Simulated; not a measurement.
# Ni4Cd4S4, LDA with spin-orbit coupling: a self-consistent calculation at fixed positions

Program: an electronic-structure code (development build), plane waves with its own PAW datasets. The cell is a known structure type with other elements put in, then strained and with its atoms displaced. It was generated, and needn't be a real material.

## Input

Lengths are in Å, energies in eV and positions fractional. Keys for the starting density, mixing and convergence are left out.

```yaml
crystal:
  lattice:
    - [5.768522, 0.119388, 0.063278]
    - [0.119388, 5.681804, -0.065545]
    - [0.063278, -0.065545, 5.71262]
  atoms:
    - { symbol: Ni, position: [0.994283, 0.997006, 0.001952] }
    - { symbol: Ni, position: [0.494035, 0.997352, 0.480638] }
    - { symbol: Ni, position: [0.47895, 0.471531, 0.994652] }
    - { symbol: Ni, position: [0.010821, 0.504866, 0.519438] }
    - { symbol: Cd, position: [0.637085, 0.636869, 0.603957] }
    - { symbol: Cd, position: [0.876563, 0.372224, 0.114922] }
    - { symbol: Cd, position: [0.132278, 0.875713, 0.379594] }
    - { symbol: Cd, position: [0.384353, 0.124159, 0.889641] }
    - { symbol: S, position: [0.372459, 0.379981, 0.355451] }
    - { symbol: S, position: [0.14865, 0.62867, 0.886339] }
    - { symbol: S, position: [0.899388, 0.115997, 0.602193] }
    - { symbol: S, position: [0.621805, 0.885279, 0.11284] }
kpoints:
  mp_grid: { grid: [3, 3, 3], shift: [0.5, 0.5, 0.5] }
magnetization:
  noncollinear: true
  spin_orbit: true
scf:
  occupations: { method: fermi_dirac }
hamiltonian:
  pseudopotentials: { kind: paw_fr }
  xc: lda
basis:
  ecutwfc: 420
```

## Result

- Free energy: -59052.4258 eV per cell, -4921.0355 eV per atom (its zero depends on the PAW datasets)
- Energy extrapolated to zero smearing: -59052.3245 eV per cell
- Valence electrons: 176
- k-points at the start of the run: 14
- Spin: spinor wavefunctions, with every site's spin moment under 0.01 μB

Electrons near each atom are the smooth valence density's integral over a sphere (radii in Å: Ni 1.38, Cd 1.40, S 1.32). The spheres may overlap, only waves up to 11 Å⁻¹ are summed, and the values aren't ionic charges.

| Atom | Electrons |
|---|---|
| Ni 1 | 17.98 |
| Ni 2 | 17.99 |
| Ni 3 | 18.24 |
| Ni 4 | 17.96 |
| Cd 5 | 19.03 |
| Cd 6 | 18.99 |
| Cd 7 | 19.19 |
| Cd 8 | 19.24 |
| S 9 | 5.37 |
| S 10 | 5.41 |
| S 11 | 5.37 |
| S 12 | 5.39 |

Long-wave Fourier components of the smooth valence density, as its integral over the cell times exp(-iG·r), in electrons:

| h k l | d, Å | Re | Im |
|---|---|---|---|
| 1 0 0 | 5.764 | -0.16 | -3.47 |
| 0 0 1 | 5.710 | 0.66 | -2.29 |
| 0 1 0 | 5.677 | 1.94 | -1.01 |
| 1 1 0 | 4.132 | -2.25 | -18.0 |
| 1 0 1 | 4.104 | -2.15 | -19.6 |
| 0 1 -1 | 4.074 | 0.99 | -26.7 |
| 1 0 -1 | 4.011 | -0.28 | 17.3 |
| 0 1 1 | 3.979 | -0.38 | -33.8 |
| 1 -1 0 | 3.962 | -1.16 | -23.1 |
| 1 1 -1 | 3.349 | 33.7 | 22.9 |
| 1 1 1 | 3.346 | 30.6 | -9.11 |
| 1 -1 1 | 3.305 | 29.1 | 13.7 |
| 1 -1 -1 | 3.207 | 29.8 | -15.1 |
| 2 0 0 | 2.882 | 51.5 | 3.79 |

This state isn't known to be the ground state.
